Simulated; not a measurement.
# BaAlGeH, PBE: a self-consistent calculation at fixed positions

Program: an electronic-structure code (development build), plane waves with its own PAW datasets. The cell is strained, with displaced atoms. It was generated, and needn't be a real material.

## Input

Lengths are in Å, energies in eV and positions fractional. Keys for the starting density, mixing and convergence are left out.

```yaml
crystal:
  lattice:
    - [2.108733, 3.653471, -0.071701]
    - [-1.989518, 3.584642, 0.001494]
    - [-0.087873, -0.048662, 5.149348]
  atoms:
    - { symbol: Ba, position: [0.000198, 0.997154, 0.004279] }
    - { symbol: Al, position: [0.661464, 0.656372, 0.543882] }
    - { symbol: Ge, position: [0.341751, 0.330632, 0.456649] }
    - { symbol: H, position: [0.671334, 0.668285, 0.874938] }
kpoints:
  mp_grid: { grid: [5, 5, 4], shift: [0.0, 0.0, 0.5] }
magnetization:
  spin_polarized: false
scf:
  occupations: { method: fermi_dirac, width: 0.081 }
  lower_state_search: "off"
hamiltonian:
  pseudopotentials: { kind: paw }
  xc: pbe
basis:
  ecutwfc: 420
```

## Result

- Free energy: -10799.6286 eV per cell, -2699.9071 eV per atom (its zero depends on the PAW datasets)
- Energy extrapolated to zero smearing: -10799.6279 eV per cell
- Valence electrons: 28
- k-points at the start of the run: 50
- Spin: not polarised

Electrons near each atom are the smooth valence density's integral over a sphere (radii in Å: Ba 1.40, Al 1.40, Ge 1.40, H 0.66). The spheres may overlap, only waves up to 11 Å⁻¹ are summed, and the values aren't ionic charges.

| Atom | Electrons |
|---|---|
| Ba 1 | 7.46 |
| Al 2 | 2.40 |
| Ge 3 | 13.25 |
| H 4 | 0.71 |

Long-wave Fourier components of the smooth valence density, as its integral over the cell times exp(-iG·r), in electrons:

| h k l | d, Å | Re | Im |
|---|---|---|---|
| 0 0 1 | 5.146 | -6.14 | -2.34 |
| 1 1 0 | 3.617 | -1.29 | 8.06 |
| 1 0 0 | 3.615 | -2.17 | -7.52 |
| 0 1 0 | 3.514 | -1.62 | -7.78 |
| 1 0 -1 | 3.014 | 11.4 | 6.93 |
| 1 1 -1 | 2.985 | 4.79 | -9.03 |
| 1 1 1 | 2.934 | 10.4 | -7.38 |
| 0 1 1 | 2.931 | 4.91 | 9.07 |
| 1 0 1 | 2.904 | 5.47 | 8.80 |
| 0 1 -1 | 2.875 | 10.3 | 7.33 |
| 0 0 2 | 2.573 | 10.1 | 5.01 |
| 1 0 -2 | 2.136 | -5.00 | -3.00 |
| 1 1 -2 | 2.115 | 1.26 | 7.98 |
| 2 1 0 | 2.108 | 9.18 | -0.70 |

This state isn't known to be the ground state.
